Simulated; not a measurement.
# Sb3CuHf2, LDA: a self-consistent calculation at fixed positions

Program: an electronic-structure code (development build), plane waves with its own PAW datasets. The cell is strained, with displaced atoms. It was generated, and needn't be a real material.

## Input

Lengths are in Å, energies in eV and positions fractional. Keys for the starting density, mixing and convergence are left out.

```yaml
crystal:
  lattice:
    - [3.958043, 0.00441, 0.008062]
    - [0.00441, 3.947163, -0.005631]
    - [0.017668, -0.01234, 8.690865]
  atoms:
    - { symbol: Sb, position: [0.509804, 0.511177, 0.996043] }
    - { symbol: Cu, position: [0.972176, 0.008806, 0.992831] }
    - { symbol: Hf, position: [0.982606, 0.497544, 0.744912] }
    - { symbol: Hf, position: [0.50877, 0.01499, 0.261923] }
    - { symbol: Sb, position: [0.006728, 0.489727, 0.383888] }
    - { symbol: Sb, position: [0.515348, 0.99574, 0.624827] }
kpoints:
  mp_grid: { grid: [5, 5, 2], shift: [0.5, 0.0, 0.0] }
magnetization:
  spin_polarized: false
scf:
  occupations: { method: gaussian, width: 0.0454 }
  lower_state_search: "off"
hamiltonian:
  pseudopotentials: { kind: paw }
  xc: lda
basis:
  ecutwfc: 420
```

## Result

- Free energy: -56518.8001 eV per cell, -9419.8000 eV per atom (its zero depends on the PAW datasets)
- Energy extrapolated to zero smearing: -56518.7974 eV per cell
- Valence electrons: 116
- k-points at the start of the run: 26
- Spin: not polarised

Electrons near each atom are the smooth valence density's integral over a sphere (radii in Å: Sb 1.40, Cu 1.40, Hf 1.40). The spheres may overlap, only waves up to 11 Å⁻¹ are summed, and the values aren't ionic charges.

| Atom | Electrons |
|---|---|
| Sb 1 | 13.26 |
| Cu 2 | 18.50 |
| Hf 3 | 23.93 |
| Hf 4 | 23.88 |
| Sb 5 | 13.22 |
| Sb 6 | 13.23 |

Long-wave Fourier components of the smooth valence density, as its integral over the cell times exp(-iG·r), in electrons:

| h k l | d, Å | Re | Im |
|---|---|---|---|
| 0 0 1 | 8.691 | 9.37 | 1.79 |
| 0 0 2 | 4.345 | -12.6 | 3.79 |
| 1 0 0 | 3.958 | 5.06 | 7.40 |
| 0 1 0 | 3.947 | 5.22 | -2.76 |
| 1 0 1 | 3.608 | 3.48 | 27.7 |
| 0 1 -1 | 3.598 | 7.13 | 24.2 |
| 1 0 -1 | 3.596 | 7.84 | -22.0 |
| 0 1 1 | 3.590 | 2.88 | -23.6 |
| 1 0 2 | 2.932 | 7.25 | 14.8 |
| 0 1 -2 | 2.926 | 3.88 | 14.4 |
| 1 0 -2 | 2.920 | 5.38 | -14.3 |
| 0 1 2 | 2.918 | 6.04 | -11.2 |
| 0 0 3 | 2.897 | 39.3 | 1.31 |
| 1 1 0 | 2.798 | -27.1 | 1.38 |

This state isn't known to be the ground state.
